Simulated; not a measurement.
# Ni4F8, PBE: a self-consistent calculation at fixed positions

Program: an electronic-structure code (development build), plane waves with its own PAW datasets. The cell is disordered. It was generated, and needn't be a real material.

## Input

Lengths are in Å, energies in eV and positions fractional. Keys for the starting density, mixing and convergence are left out.

```yaml
crystal:
  lattice:
    - [5.330665, 0.910579, 0.763787]
    - [-0.094843, 6.316889, 0.268922]
    - [1.105557, 0.437873, 4.711363]
  atoms:
    - { symbol: Ni, position: [0.069778, 0.806315, 0.703922] }
    - { symbol: Ni, position: [0.766248, 0.164672, 0.071774] }
    - { symbol: Ni, position: [0.373845, 0.400844, 0.824076] }
    - { symbol: Ni, position: [0.124236, 0.25281, 0.452074] }
    - { symbol: F, position: [0.442814, 0.705962, 0.037889] }
    - { symbol: F, position: [0.742053, 0.459015, 0.360676] }
    - { symbol: F, position: [0.777835, 0.529561, 0.8039] }
    - { symbol: F, position: [0.370302, 0.012918, 0.05469] }
    - { symbol: F, position: [0.981503, 0.663367, 0.31206] }
    - { symbol: F, position: [0.69248, 0.787854, 0.185666] }
    - { symbol: F, position: [0.517636, 0.040836, 0.582556] }
    - { symbol: F, position: [0.572599, 0.732164, 0.610469] }
kpoints:
  mp_grid: { grid: [4, 3, 4], shift: [0.5, 0.5, 0.5] }
magnetization:
  spin_polarized: false
scf:
  occupations: { method: fermi_dirac }
  lower_state_search: "off"
hamiltonian:
  pseudopotentials: { kind: paw }
  xc: pbe
basis:
  ecutwfc: 420
```

## Result

- Free energy: -29798.1058 eV per cell, -2483.1755 eV per atom (its zero depends on the PAW datasets)
- Energy extrapolated to zero smearing: -29797.5644 eV per cell
- Valence electrons: 128
- k-points at the start of the run: 24
- Spin: not polarised

Electrons near each atom are the smooth valence density's integral over a sphere (radii in Å: Ni 1.38, F 0.96). The spheres may overlap, only waves up to 11 Å⁻¹ are summed, and the values aren't ionic charges.

| Atom | Electrons |
|---|---|
| Ni 1 | 16.65 |
| Ni 2 | 16.72 |
| Ni 3 | 16.74 |
| Ni 4 | 16.75 |
| F 5 | 6.47 |
| F 6 | 6.54 |
| F 7 | 6.55 |
| F 8 | 6.52 |
| F 9 | 6.51 |
| F 10 | 6.48 |
| F 11 | 6.53 |
| F 12 | 6.48 |

Long-wave Fourier components of the smooth valence density, as its integral over the cell times exp(-iG·r), in electrons:

| h k l | d, Å | Re | Im |
|---|---|---|---|
| 0 1 0 | 6.226 | -3.85 | -2.65 |
| 1 0 0 | 5.032 | -1.40 | 2.58 |
| 0 0 1 | 4.496 | 1.57 | 10.4 |
| 1 0 1 | 4.183 | -0.17 | 5.54 |
| 1 1 0 | 4.165 | -2.81 | 1.36 |
| 0 1 1 | 3.783 | -6.22 | -9.21 |
| 1 1 1 | 3.782 | 4.31 | 24.1 |
| 1 -1 0 | 3.703 | 5.83 | -1.36 |
| 0 1 -1 | 3.521 | 12.2 | 5.97 |
| 1 -1 1 | 3.228 | 3.71 | 18.5 |
| 0 2 0 | 3.113 | -23.3 | 0.93 |
| 1 0 -1 | 2.877 | -35.0 | 15.8 |
| 1 2 0 | 2.802 | -0.53 | 4.05 |
| 1 2 1 | 2.729 | 12.2 | -19.5 |

This state isn't known to be the ground state.
